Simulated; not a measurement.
# KCd4P3, a composed functional: a self-consistent calculation at fixed positions

Program: an electronic-structure code (development build), plane waves with its own PAW datasets. The cell is a known structure type with other elements put in, at an estimated volume, with no exact symmetry. It was generated, and needn't be a real material.

## Input

Lengths are in Å, energies in eV and positions fractional. Keys for the starting density, mixing and convergence are left out.

```yaml
crystal:
  lattice:
    - [4.14510493, -0.02193272, 0.06403664]
    - [-2.09154733, 3.57000105, 0.02181668]
    - [-1.90540435, 1.36571736, 11.62470368]
  atoms:
    - { symbol: K, position: [0.546708, 0.536416, 0.498775] }
    - { symbol: Cd, position: [0.092607, 0.899142, 0.266421] }
    - { symbol: Cd, position: [0.899279, 0.130265, 0.729434] }
    - { symbol: Cd, position: [0.322257, 0.707412, 0.906069] }
    - { symbol: Cd, position: [0.723491, 0.310105, 0.096537] }
    - { symbol: P, position: [0.228114, 0.793422, 0.672674] }
    - { symbol: P, position: [0.780047, 0.252864, 0.300328] }
    - { symbol: P, position: [0.976669, 0.979835, 0.999029] }
kpoints:
  mp_grid: { grid: [5, 5, 2], shift: [0.0, 0.5, 0.5] }
magnetization:
  spin_polarized: false
scf:
  occupations: { method: fermi_dirac, width: 0.0128 }
  lower_state_search: "off"
hamiltonian:
  pseudopotentials: { kind: paw }
  xc:
    exchange: { pbe: { weight: 1.0, kappa: 0.546, mu: 0.1425 } }
    correlation: pbesol
basis:
  ecutwfc: 420
```

## Result

- Free energy: -36535.5973 eV per cell, -4566.9497 eV per atom (its zero depends on the PAW datasets)
- Energy extrapolated to zero smearing: -36535.5973 eV per cell
- Valence electrons: 104
- k-points at the start of the run: 25
- Spin: not polarised

Electrons near each atom are the smooth valence density's integral over a sphere (radii in Å: K 1.40, Cd 1.40, P 1.39). The spheres may overlap, only waves up to 11 Å⁻¹ are summed, and the values aren't ionic charges.

| Atom | Electrons |
|---|---|
| K 1 | 7.89 |
| Cd 2 | 19.06 |
| Cd 3 | 18.98 |
| Cd 4 | 18.83 |
| Cd 5 | 18.96 |
| P 6 | 4.65 |
| P 7 | 4.86 |
| P 8 | 4.63 |

Long-wave Fourier components of the smooth valence density, as its integral over the cell times exp(-iG·r), in electrons:

| h k l | d, Å | Re | Im |
|---|---|---|---|
| 0 0 1 | 11.631 | 20.0 | -0.64 |
| 0 0 2 | 5.815 | -15.7 | -1.90 |
| 0 0 3 | 3.877 | 5.53 | 1.83 |
| 1 -1 -1 | 3.575 | 15.2 | 4.19 |
| 1 0 0 | 3.560 | 13.1 | 3.97 |
| 1 -1 0 | 3.532 | -13.3 | 2.05 |
| 0 1 0 | 3.529 | 10.1 | 0.00 |
| 0 1 1 | 3.506 | -3.31 | -0.50 |
| 1 0 -1 | 3.463 | -5.92 | 2.46 |
| 1 0 1 | 3.347 | 0.43 | -2.96 |
| 1 -1 -2 | 3.313 | 5.96 | -2.32 |
| 0 1 -1 | 3.260 | -2.30 | 0.01 |
| 1 -1 1 | 3.213 | -56.2 | 0.00 |
| 0 1 2 | 3.209 | -53.1 | 5.16 |

This state isn't known to be the ground state.
